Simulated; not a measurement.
# Gd2Ru4Si2C2, r2SCAN: a self-consistent calculation at fixed positions

Program: an electronic-structure code (development build), plane waves with its own PAW datasets. The cell is strained, with displaced atoms. It was generated, and needn't be a real material.

## Input

Lengths are in Å, energies in eV and positions fractional. Keys for the starting density, mixing and convergence are left out.

```yaml
crystal:
  lattice:
    - [3.882401, 0.042477, 0.066731]
    - [1.87982, -5.593587, -0.020051]
    - [-0.124697, -0.069076, -7.137617]
  atoms:
    - { symbol: Gd, position: [0.045105, 0.903787, 0.743162] }
    - { symbol: Gd, position: [0.946363, 0.09548, 0.25401] }
    - { symbol: Ru, position: [0.662502, 0.664349, 0.438531] }
    - { symbol: Ru, position: [0.314409, 0.326178, 0.945186] }
    - { symbol: Ru, position: [0.332273, 0.328351, 0.560117] }
    - { symbol: Ru, position: [0.652343, 0.676737, 0.061676] }
    - { symbol: Si, position: [0.765067, 0.467464, 0.751137] }
    - { symbol: Si, position: [0.22922, 0.533573, 0.248774] }
    - { symbol: C, position: [0.506013, 0.995663, 0.993916] }
    - { symbol: C, position: [0.48834, 0.998556, 0.499581] }
kpoints:
  mp_grid: { grid: [5, 3, 3], shift: [0.5, 0.0, 0.5] }
magnetization:
  spin_polarized: false
scf:
  occupations: { method: fermi_dirac }
  lower_state_search: standard
hamiltonian:
  pseudopotentials: { kind: paw }
  xc: r2scan
basis:
  ecutwfc: 500
```

## Result

- Free energy: -44026.7627 eV per cell, -4402.6763 eV per atom (its zero depends on the PAW datasets)
- Energy extrapolated to zero smearing: -44026.5449 eV per cell
- Valence electrons: 116
- k-points at the start of the run: 23
- Spin: not polarised

Electrons near each atom are the smooth valence density's integral over a sphere (radii in Å: Gd 1.40, Ru 1.40, Si 1.40, C 1.06). The spheres may overlap, only waves up to 11 Å⁻¹ are summed, and the values aren't ionic charges.

| Atom | Electrons |
|---|---|
| Gd 1 | 15.84 |
| Gd 2 | 15.83 |
| Ru 3 | 15.52 |
| Ru 4 | 15.54 |
| Ru 5 | 15.52 |
| Ru 6 | 15.60 |
| Si 7 | 3.80 |
| Si 8 | 3.87 |
| C 9 | 4.02 |
| C 10 | 3.92 |

Long-wave Fourier components of the smooth valence density, as the integral over the cell of the density times exp(-iG·r), in electrons:

| h k l | d, Å | Re | Im |
|---|---|---|---|
| 0 0 1 | 7.133 | -0.89 | -0.58 |
| 0 1 0 | 5.613 | 0.16 | 0.00 |
| 0 1 1 | 4.452 | 1.76 | 0.60 |
| 0 1 -1 | 4.372 | -1.61 | -0.32 |
| 1 0 0 | 3.692 | -4.43 | -0.82 |
| 1 1 0 | 3.643 | -5.71 | -1.16 |
| 0 0 2 | 3.567 | 10.8 | -0.78 |
| 1 0 -1 | 3.332 | -17.7 | -1.72 |
| 1 1 -1 | 3.280 | 14.7 | 0.43 |
| 1 0 1 | 3.228 | 16.8 | 0.45 |
| 1 1 1 | 3.211 | -18.3 | -1.19 |
| 0 1 2 | 3.036 | -23.4 | -0.93 |
| 0 1 -2 | 2.985 | -24.5 | -0.38 |
| 0 2 0 | 2.807 | -7.20 | -0.05 |

This state isn't known to be the ground state. Spin polarisation was switched off, and a magnetic state may lie much lower.
